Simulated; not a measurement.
# Sc2B4, PBE: a self-consistent calculation at fixed positions

Program: an electronic-structure code (development build), plane waves with its own PAW datasets. The cell is strained, with displaced atoms. It was generated, and needn't be a real material.

## Input

Lengths are in Å, energies in eV and positions fractional. Keys for the starting density, mixing and convergence are left out.

```yaml
crystal:
  lattice:
    - [4.653952, 2.671546, 0.089992]
    - [-1.544104, 2.659051, -0.140914]
    - [0.129014, -0.10734, 3.492199]
  atoms:
    - { symbol: Sc, position: [0.01692, 0.973111, 0.014796] }
    - { symbol: Sc, position: [0.460807, 0.555585, 0.958999] }
    - { symbol: B, position: [0.147619, 0.541926, 0.526879] }
    - { symbol: B, position: [0.671785, 0.055224, 0.505346] }
    - { symbol: B, position: [0.341262, 0.011809, 0.521333] }
    - { symbol: B, position: [0.82437, 0.557885, 0.471092] }
kpoints:
  mp_grid: { grid: [4, 6, 5], shift: [0.5, 0.0, 0.0] }
magnetization:
  spin_polarized: false
scf:
  occupations: { method: fermi_dirac }
  lower_state_search: "off"
hamiltonian:
  pseudopotentials: { kind: paw }
  xc: pbe
basis:
  ecutwfc: 420
```

## Result

- Free energy: -4898.6826 eV per cell, -816.4471 eV per atom (its zero depends on the PAW datasets)
- Energy extrapolated to zero smearing: -4898.6522 eV per cell
- Valence electrons: 34
- k-points at the start of the run: 60
- Spin: not polarised

Electrons near each atom are the smooth valence density's integral over a sphere (radii in Å: Sc 1.40, B 1.15). The spheres may overlap, only waves up to 11 Å⁻¹ are summed, and the values aren't ionic charges.

| Atom | Electrons |
|---|---|
| Sc 1 | 10.17 |
| Sc 2 | 10.16 |
| B 3 | 3.35 |
| B 4 | 3.27 |
| B 5 | 3.31 |
| B 6 | 3.32 |

Long-wave Fourier components of the smooth valence density, as its integral over the cell times exp(-iG·r), in electrons:

| h k l | d, Å | Re | Im |
|---|---|---|---|
| 1 0 0 | 5.364 | 0.31 | -2.87 |
| 0 0 1 | 3.480 | 7.20 | 1.48 |
| 0 1 0 | 3.065 | 0.36 | 3.68 |
| 1 0 1 | 2.965 | 1.21 | -4.66 |
| 1 0 -1 | 2.876 | -0.60 | -0.09 |
| 2 0 0 | 2.682 | 8.46 | 1.43 |
| 1 -1 0 | 2.665 | 7.68 | 0.92 |
| 1 1 0 | 2.658 | 9.15 | 0.32 |
| 0 1 -1 | 2.411 | 0.67 | 3.91 |
| 1 -1 1 | 2.220 | 9.01 | 2.12 |
| 0 1 1 | 2.203 | 0.00 | 0.69 |
| 1 1 -1 | 2.179 | 10.3 | -1.24 |
| 2 0 1 | 2.159 | 9.09 | 1.74 |
| 2 0 -1 | 2.091 | 9.49 | 0.56 |

This state isn't known to be the ground state.
